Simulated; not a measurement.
# Pt4Sm, a composed functional: a self-consistent calculation at fixed positions

Program: an electronic-structure code (development build), plane waves with its own PAW datasets. The cell is a crystal's, with a point defect. It was generated, and needn't be a real material.

## Input

Lengths are in Å, energies in eV and positions fractional. Keys for the starting density, mixing and convergence are left out.

```yaml
crystal:
  lattice:
    - [5.254658, -0.045837, 0.140839]
    - [-2.667025, 4.587999, -0.019007]
    - [0.114955, 0.048455, 4.304647]
  atoms:
    - { symbol: Pt, position: [0.509666, 0.500922, 0.527909] }
    - { symbol: Pt, position: [0.987663, 0.488662, 0.498505] }
    - { symbol: Sm, position: [0.004584, 0.012135, 0.995583] }
    - { symbol: Pt, position: [0.338559, 0.656711, 0.019816] }
    - { symbol: Pt, position: [0.684211, 0.316742, 0.975863] }
kpoints:
  mp_grid: { grid: [4, 4, 4], shift: [0.0, 0.5, 0.5] }
magnetization:
  spin_polarized: false
scf:
  occupations: { method: gaussian, width: 0.023 }
  lower_state_search: "off"
hamiltonian:
  pseudopotentials: { kind: paw }
  xc:
    exchange: { pbe: { weight: 1.0, kappa: 0.917, mu: 0.143 } }
    correlation: { pbe: { weight: 1.0, beta: 0.0635 } }
basis:
  ecutwfc: 420
```

## Result

- Free energy: -57772.4400 eV per cell, -11554.4880 eV per atom (its zero depends on the PAW datasets)
- Energy extrapolated to zero smearing: -57772.4293 eV per cell
- Valence electrons: 88
- k-points at the start of the run: 32
- Spin: not polarised

Electrons near each atom are the smooth valence density's integral over a sphere (radii in Å: Pt 1.40, Sm 1.40). The spheres may overlap, only waves up to 11 Å⁻¹ are summed, and the values aren't ionic charges.

| Atom | Electrons |
|---|---|
| Pt 1 | 17.11 |
| Pt 2 | 17.20 |
| Sm 3 | 13.66 |
| Pt 4 | 17.06 |
| Pt 5 | 17.12 |

Long-wave Fourier components of the smooth valence density, as its integral over the cell times exp(-iG·r), in electrons:

| h k l | d, Å | Re | Im |
|---|---|---|---|
| 1 -1 0 | 4.586 | -3.91 | 2.15 |
| 0 1 0 | 4.564 | -30.5 | -2.98 |
| 1 0 0 | 4.514 | -1.65 | 2.58 |
| 0 0 1 | 4.299 | 11.3 | 3.00 |
| 1 0 1 | 3.207 | -4.38 | -2.93 |
| 1 -1 1 | 3.193 | -0.24 | 4.90 |
| 0 1 1 | 3.166 | 23.5 | -2.37 |
| 0 1 -1 | 3.094 | 17.5 | 0.69 |
| 1 -1 -1 | 3.083 | -5.43 | 1.28 |
| 1 0 -1 | 3.027 | 1.35 | 0.66 |
| 1 -2 0 | 2.653 | 25.7 | -3.68 |
| 2 -1 0 | 2.624 | 6.92 | -3.78 |
| 1 1 0 | 2.611 | 25.9 | -2.59 |
| 2 -1 1 | 2.295 | 37.2 | -4.60 |

This state isn't known to be the ground state.
